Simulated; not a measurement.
# VF6Cs2Tl, r2SCAN: a self-consistent calculation at fixed positions

Program: an electronic-structure code (development build), plane waves with its own PAW datasets. The cell matches entry 1534151 of the Crystallography Open Database, at 1.043 times its volume per atom.

## Input

Lengths are in Å, energies in eV and positions fractional. Keys for the starting density, mixing and convergence are left out.

```yaml
crystal:
  lattice:
    - [0.0, 4.68192783, 4.68192783]
    - [4.68192783, 0.0, 4.68192783]
    - [4.68192783, 4.68192783, 0.0]
  atoms:
    - { symbol: V, position: [0.0, 0.0, 0.0] }
    - { symbol: F, position: [0.79, 0.21, 0.21] }
    - { symbol: F, position: [0.21, 0.79, 0.21] }
    - { symbol: F, position: [0.21, 0.79, 0.79] }
    - { symbol: F, position: [0.79, 0.21, 0.79] }
    - { symbol: F, position: [0.21, 0.21, 0.79] }
    - { symbol: F, position: [0.79, 0.79, 0.21] }
    - { symbol: Cs, position: [0.25, 0.25, 0.25] }
    - { symbol: Cs, position: [0.75, 0.75, 0.75] }
    - { symbol: Tl, position: [0.5, 0.5, 0.5] }
kpoints:
  mp_grid: { grid: [4, 4, 4], shift: [0.0, 0.0, 0.0] }
magnetization:
  spin_polarized: false
scf:
  occupations: { method: fermi_dirac, width: 0.0447 }
  lower_state_search: "off"
hamiltonian:
  pseudopotentials: { kind: paw }
  xc: r2scan
basis:
  ecutwfc: 500
```

## Result

- Free energy: -30616.6482 eV per cell, -3061.6648 eV per atom (its zero depends on the PAW datasets)
- Energy extrapolated to zero smearing: -30616.5650 eV per cell
- Valence electrons: 86
- k-points at the start of the run: 8
- Spin: not polarised

Electrons near each atom are the smooth valence density's integral over a sphere (radii in Å: V 1.40, F 0.96, Cs 1.40, Tl 1.40). The spheres may overlap, only waves up to 11 Å⁻¹ are summed, and the values aren't ionic charges.

| Atom | Electrons |
|---|---|
| V 1 | 12.72 |
| F 2 | 6.73 |
| F 3 | 6.73 |
| F 4 | 6.73 |
| F 5 | 6.73 |
| F 6 | 6.73 |
| F 7 | 6.73 |
| Cs 8 | 6.67 |
| Cs 9 | 6.67 |
| Tl 10 | 11.14 |

Long-wave Fourier components of the smooth valence density, as its integral over the cell times exp(-iG·r), in electrons:

| h k l | d, Å | Re | Im |
|---|---|---|---|
| 0 0 1 | 5.406 | 10.4 | 0.00 |
| 0 1 0 | 5.406 | 10.4 | 0.00 |
| 1 0 0 | 5.406 | 10.4 | 0.00 |
| 1 1 1 | 5.406 | 10.4 | 0.00 |
| 0 1 1 | 4.682 | 23.5 | 0.00 |
| 1 0 1 | 4.682 | 23.5 | 0.00 |
| 1 1 0 | 4.682 | 23.5 | 0.00 |
| 0 1 -1 | 3.311 | 14.7 | 0.00 |
| 1 0 -1 | 3.311 | 14.7 | 0.00 |
| 1 1 2 | 3.311 | 14.7 | 0.00 |
| 1 2 1 | 3.311 | 14.7 | 0.00 |
| 1 -1 0 | 3.311 | 14.7 | 0.00 |
| 2 1 1 | 3.311 | 14.7 | 0.00 |
| 0 1 2 | 2.823 | -0.70 | 0.00 |

This state isn't known to be the ground state.
